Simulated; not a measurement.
# In4Pd4, HSE06: a self-consistent calculation at fixed positions

Program: an electronic-structure code (development build), plane waves with its own PAW datasets. The cell is a known structure type with other elements put in, at an estimated volume. It was generated, and needn't be a real material.

## Input

Lengths are in Å, energies in eV and positions fractional. Keys for the starting density, mixing and convergence are left out.

```yaml
crystal:
  lattice:
    - [5.01884289, 0.0, 0.0]
    - [0.0, 4.0920647, 0.0]
    - [0.0, 0.0, 7.60861133]
  atoms:
    - { symbol: In, position: [0.25, 0.5, 0.18132] }
    - { symbol: In, position: [0.75, 0.5, 0.81868] }
    - { symbol: Pd, position: [0.25, 0.0, 0.41838] }
    - { symbol: Pd, position: [0.75, 0.0, 0.58162] }
    - { symbol: In, position: [0.25, 0.0, 0.75927] }
    - { symbol: In, position: [0.75, 0.0, 0.24073] }
    - { symbol: Pd, position: [0.0, 0.5, 0.5] }
    - { symbol: Pd, position: [0.5, 0.5, 0.5] }
kpoints:
  mp_grid: { grid: [2, 3, 2], shift: [0, 0, 0] }
magnetization:
  spin_polarized: false
scf:
  occupations: { method: fermi_dirac, width: 0.0548 }
hamiltonian:
  pseudopotentials: { kind: paw }
  xc: hse06
basis:
  ecutwfc: 420
```

## Result

The hybrid ran on the mesh above. Its free energy and density were then corrected to a 4×5×3 mesh, by adding the change that a PBE run showed between the two meshes.

- Free energy: -50307.9965 eV per cell, -6288.4996 eV per atom (its zero depends on the PAW datasets)
- Valence electrons: 124
- k-points at the start of the run: 8
- Spin: not polarised

Electrons near each atom are the smooth valence density's integral over a sphere (radii in Å: In 1.40, Pd 1.40). The spheres may overlap, only waves up to 11 Å⁻¹ are summed, and the values aren't ionic charges.

| Atom | Electrons |
|---|---|
| In 1 | 11.46 |
| In 2 | 11.46 |
| Pd 3 | 17.88 |
| Pd 4 | 17.88 |
| In 5 | 11.43 |
| In 6 | 11.43 |
| Pd 7 | 17.92 |
| Pd 8 | 17.92 |

Long-wave Fourier components of the smooth valence density, as its integral over the cell times exp(-iG·r), in electrons:

| h k l | d, Å | Re | Im |
|---|---|---|---|
| 0 0 1 | 7.609 | -51.5 | 0.00 |
| 1 0 1 | 4.189 | -12.3 | 0.00 |
| 1 0 -1 | 4.189 | 12.3 | 0.00 |
| 0 1 0 | 4.092 | 0.03 | 0.00 |
| 0 0 2 | 3.804 | 12.0 | 0.00 |
| 0 1 1 | 3.604 | -2.80 | 0.00 |
| 0 1 -1 | 3.604 | -2.80 | 0.00 |
| 1 0 2 | 3.032 | 10.4 | 0.00 |
| 1 0 -2 | 3.032 | -10.4 | 0.00 |
| 1 1 1 | 2.927 | 16.9 | 0.00 |
| 1 1 -1 | 2.927 | -16.9 | 0.00 |
| 1 -1 1 | 2.927 | 16.9 | 0.00 |
| 1 -1 -1 | 2.927 | -16.9 | 0.00 |
| 0 1 2 | 2.786 | -15.5 | 0.00 |

This state isn't known to be the ground state.
